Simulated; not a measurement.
# K4Ge2As4, PBE: a self-consistent calculation at fixed positions

Program: an electronic-structure code (development build), plane waves with its own PAW datasets. The cell is a crystal's, with a point defect. It was generated, and needn't be a real material.

## Input

Lengths are in Å, energies in eV and positions fractional. Keys for the starting density, mixing and convergence are left out.

```yaml
crystal:
  lattice:
    - [-0.024109, -0.113147, 6.634192]
    - [6.657613, -3.623291, 3.353346]
    - [6.779472, 3.808165, -3.402287]
  atoms:
    - { symbol: K, position: [0.312371, 0.012884, 0.701542] }
    - { symbol: K, position: [0.636862, 0.042836, 0.274215] }
    - { symbol: K, position: [0.167333, 0.680959, 0.06213] }
    - { symbol: K, position: [0.898787, 0.245555, 0.017084] }
    - { symbol: Ge, position: [0.272167, 0.470814, 0.492134] }
    - { symbol: As, position: [0.791461, 0.458083, 0.561034] }
    - { symbol: As, position: [0.259761, 0.824967, 0.400923] }
    - { symbol: Ge, position: [0.793237, 0.187257, 0.60852] }
    - { symbol: As, position: [0.106767, 0.427461, 0.777397] }
    - { symbol: As, position: [0.898949, 0.478811, 0.269012] }
kpoints:
  mp_grid: { grid: [4, 3, 3], shift: [0.5, 0.0, 0.5] }
magnetization:
  spin_polarized: false
scf:
  occupations: { method: cold, width: 0.0341 }
  lower_state_search: "off"
hamiltonian:
  pseudopotentials: { kind: paw }
  xc: pbe
basis:
  ecutwfc: 420
```

## Result

- Free energy: -34164.2166 eV per cell, -3416.4217 eV per atom (its zero depends on the PAW datasets)
- Energy extrapolated to zero smearing: -34164.2166 eV per cell
- Valence electrons: 124
- k-points at the start of the run: 18
- Spin: not polarised

Electrons near each atom are the smooth valence density's integral over a sphere (radii in Å: K 1.40, Ge 1.40, As 1.40). The spheres may overlap, only waves up to 11 Å⁻¹ are summed, and the values aren't ionic charges.

| Atom | Electrons |
|---|---|
| K 1 | 7.89 |
| K 2 | 7.83 |
| K 3 | 7.84 |
| K 4 | 7.87 |
| Ge 5 | 12.76 |
| As 6 | 14.69 |
| As 7 | 13.87 |
| Ge 8 | 13.09 |
| As 9 | 14.50 |
| As 10 | 13.98 |

Long-wave Fourier components of the smooth valence density, as its integral over the cell times exp(-iG·r), in electrons:

| h k l | d, Å | Re | Im |
|---|---|---|---|
| 0 1 1 | 6.717 | 29.6 | 1.06 |
| 0 0 1 | 6.497 | -34.5 | 0.42 |
| 0 1 0 | 6.352 | -28.3 | -16.5 |
| 1 0 -1 | 5.962 | 2.70 | -4.38 |
| 1 1 0 | 5.931 | 3.12 | -12.4 |
| 1 1 -1 | 4.996 | -12.3 | 10.3 |
| 1 0 0 | 4.833 | 26.2 | -4.33 |
| 1 0 -2 | 4.054 | -28.0 | -0.63 |
| 1 2 0 | 3.965 | 18.6 | 7.24 |
| 1 1 1 | 3.947 | -7.03 | 1.83 |
| 1 -1 -1 | 3.899 | 19.4 | -3.91 |
| 0 1 2 | 3.865 | -23.7 | 4.54 |
| 0 2 1 | 3.774 | -21.3 | -12.4 |
| 1 -1 -2 | 3.722 | 9.91 | 1.40 |

This state isn't known to be the ground state.
